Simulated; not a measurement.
# Fe2Se2Ni3, r2SCAN: a self-consistent calculation at fixed positions

Program: an electronic-structure code (development build), plane waves with its own PAW datasets. The cell is a known structure type with other elements put in, then strained and with its atoms displaced. It was generated, and needn't be a real material.

## Input

Lengths are in Å, energies in eV and positions fractional. Keys for the starting density, mixing and convergence are left out.

```yaml
crystal:
  lattice:
    - [2.579647, 1.499602, 4.195627]
    - [-2.601356, 1.473711, 4.218394]
    - [-0.033276, -2.962591, 4.203165]
  atoms:
    - { symbol: Fe, position: [0.484524, 0.508275, 0.505705] }
    - { symbol: Se, position: [0.156612, 0.233545, 0.198815] }
    - { symbol: Se, position: [0.785799, 0.770106, 0.813061] }
    - { symbol: Ni, position: [0.523394, 0.487295, 0.977458] }
    - { symbol: Ni, position: [0.040297, 0.456979, 0.472264] }
    - { symbol: Ni, position: [0.478191, 0.03492, 0.502514] }
    - { symbol: Fe, position: [0.976185, 0.991876, 0.018233] }
kpoints:
  mp_grid: { grid: [4, 4, 4], shift: [0.5, 0.5, 0.5] }
magnetization:
  spin_polarized: false
scf:
  occupations: { method: methfessel_paxton, width: 0.0215 }
  lower_state_search: "off"
hamiltonian:
  pseudopotentials: { kind: paw }
  xc: r2scan
basis:
  ecutwfc: 500
```

## Result

- Free energy: -37458.0430 eV per cell, -5351.1490 eV per atom (its zero depends on the PAW datasets)
- Energy extrapolated to zero smearing: -37458.0431 eV per cell
- Valence electrons: 118
- k-points at the start of the run: 32
- Spin: not polarised

Electrons near each atom are the smooth valence density's integral over a sphere (radii in Å: Fe 1.40, Se 1.40, Ni 1.38). The spheres may overlap, only waves up to 11 Å⁻¹ are summed, and the values aren't ionic charges.

| Atom | Electrons |
|---|---|
| Fe 1 | 15.40 |
| Se 2 | 15.65 |
| Se 3 | 15.45 |
| Ni 4 | 18.29 |
| Ni 5 | 18.51 |
| Ni 6 | 18.08 |
| Fe 7 | 15.52 |

Long-wave Fourier components of the smooth valence density, as its integral over the cell times exp(-iG·r), in electrons:

| h k l | d, Å | Re | Im |
|---|---|---|---|
| 1 0 0 | 4.227 | -5.75 | -1.19 |
| 0 1 0 | 4.214 | -12.3 | -7.43 |
| 1 1 1 | 4.206 | 26.3 | 0.98 |
| 0 0 1 | 4.194 | -6.44 | -1.63 |
| 0 1 1 | 3.673 | -11.8 | 5.76 |
| 1 1 0 | 3.639 | -10.5 | -0.49 |
| 1 0 1 | 3.626 | -6.94 | 1.76 |
| 1 -1 0 | 2.590 | 28.7 | 5.25 |
| 1 0 -1 | 2.585 | 28.3 | 19.1 |
| 1 2 1 | 2.585 | 19.5 | -9.26 |
| 2 1 1 | 2.574 | 13.0 | 4.94 |
| 1 1 2 | 2.571 | 15.1 | -0.41 |
| 0 1 -1 | 2.563 | 27.1 | 6.55 |
| 1 -1 -1 | 2.216 | 30.9 | -6.78 |

This state isn't known to be the ground state.
